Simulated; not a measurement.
# O4I2Bi2Ba2, PBEsol: a self-consistent calculation at fixed positions

Program: an electronic-structure code (development build), plane waves with its own PAW datasets. The cell is a slab in vacuum. It was generated, and needn't be a real material.

## Input

Lengths are in Å, energies in eV and positions fractional. Keys for the starting density, mixing and convergence are left out.

```yaml
crystal:
  lattice:
    - [11.56171, 0.0, 0.0]
    - [-0.00728, -5.835794, 0.0]
    - [0.0, 0.0, 13.478333]
  atoms:
    - { symbol: O, position: [0.908302, 0.000489, 0.069128] }
    - { symbol: O, position: [0.683199, 0.486821, 0.206015] }
    - { symbol: O, position: [0.684942, 0.993294, 0.204495] }
    - { symbol: O, position: [0.885721, 0.510236, 0.076009] }
    - { symbol: I, position: [0.390582, 0.735736, 0.063697] }
    - { symbol: I, position: [0.176241, 0.238201, 0.205654] }
    - { symbol: Bi, position: [0.73856, 0.740668, 0.083822] }
    - { symbol: Bi, position: [0.840528, 0.259408, 0.200243] }
    - { symbol: Ba, position: [0.072383, 0.755578, 0.084426] }
    - { symbol: Ba, position: [0.496671, 0.254581, 0.18843] }
kpoints:
  mp_grid: { grid: [2, 3, 1], shift: [0.0, 0.5, 0.0] }
magnetization:
  spin_polarized: false
scf:
  occupations: { method: fermi_dirac }
  lower_state_search: "off"
hamiltonian:
  pseudopotentials: { kind: paw }
  xc: pbesol
basis:
  ecutwfc: 420
```

## Result

- Free energy: -53321.4318 eV per cell, -5332.1432 eV per atom (its zero depends on the PAW datasets)
- Energy extrapolated to zero smearing: -53321.4318 eV per cell
- Valence electrons: 108
- k-points at the start of the run: 4
- Spin: not polarised

Electrons near each atom are the smooth valence density's integral over a sphere (radii in Å: O 0.95, I 1.40, Bi 1.40, Ba 1.40). The spheres may overlap, only waves up to 11 Å⁻¹ are summed, and the values aren't ionic charges.

| Atom | Electrons |
|---|---|
| O 1 | 5.50 |
| O 2 | 5.55 |
| O 3 | 5.51 |
| O 4 | 5.57 |
| I 5 | 15.11 |
| I 6 | 15.12 |
| Bi 7 | 12.70 |
| Bi 8 | 12.64 |
| Ba 9 | 7.39 |
| Ba 10 | 7.33 |

Long-wave Fourier components of the smooth valence density, as the integral over the cell of the density times exp(-iG·r), in electrons:

| h k l | d, Å | Re | Im |
|---|---|---|---|
| 0 0 1 | 13.478 | 62.3 | -73.3 |
| 1 0 0 | 11.562 | 5.09 | 15.0 |
| 1 0 1 | 8.775 | 14.0 | 3.95 |
| 1 0 -1 | 8.775 | -9.05 | 12.3 |
| 0 0 2 | 6.739 | -10.8 | -65.1 |
| 0 1 0 | 5.836 | -1.49 | 0.14 |
| 1 0 2 | 5.822 | 9.53 | -7.47 |
| 1 0 -2 | 5.822 | -12.4 | 0.02 |
| 2 0 0 | 5.781 | -16.5 | 9.14 |
| 0 1 1 | 5.355 | -17.5 | 19.8 |
| 0 1 -1 | 5.355 | 14.8 | 18.4 |
| 2 0 1 | 5.313 | -6.69 | 30.3 |
| 2 0 -1 | 5.313 | -2.34 | -0.84 |
| 1 -1 0 | 5.212 | 4.94 | 9.76 |

This state isn't known to be the ground state.
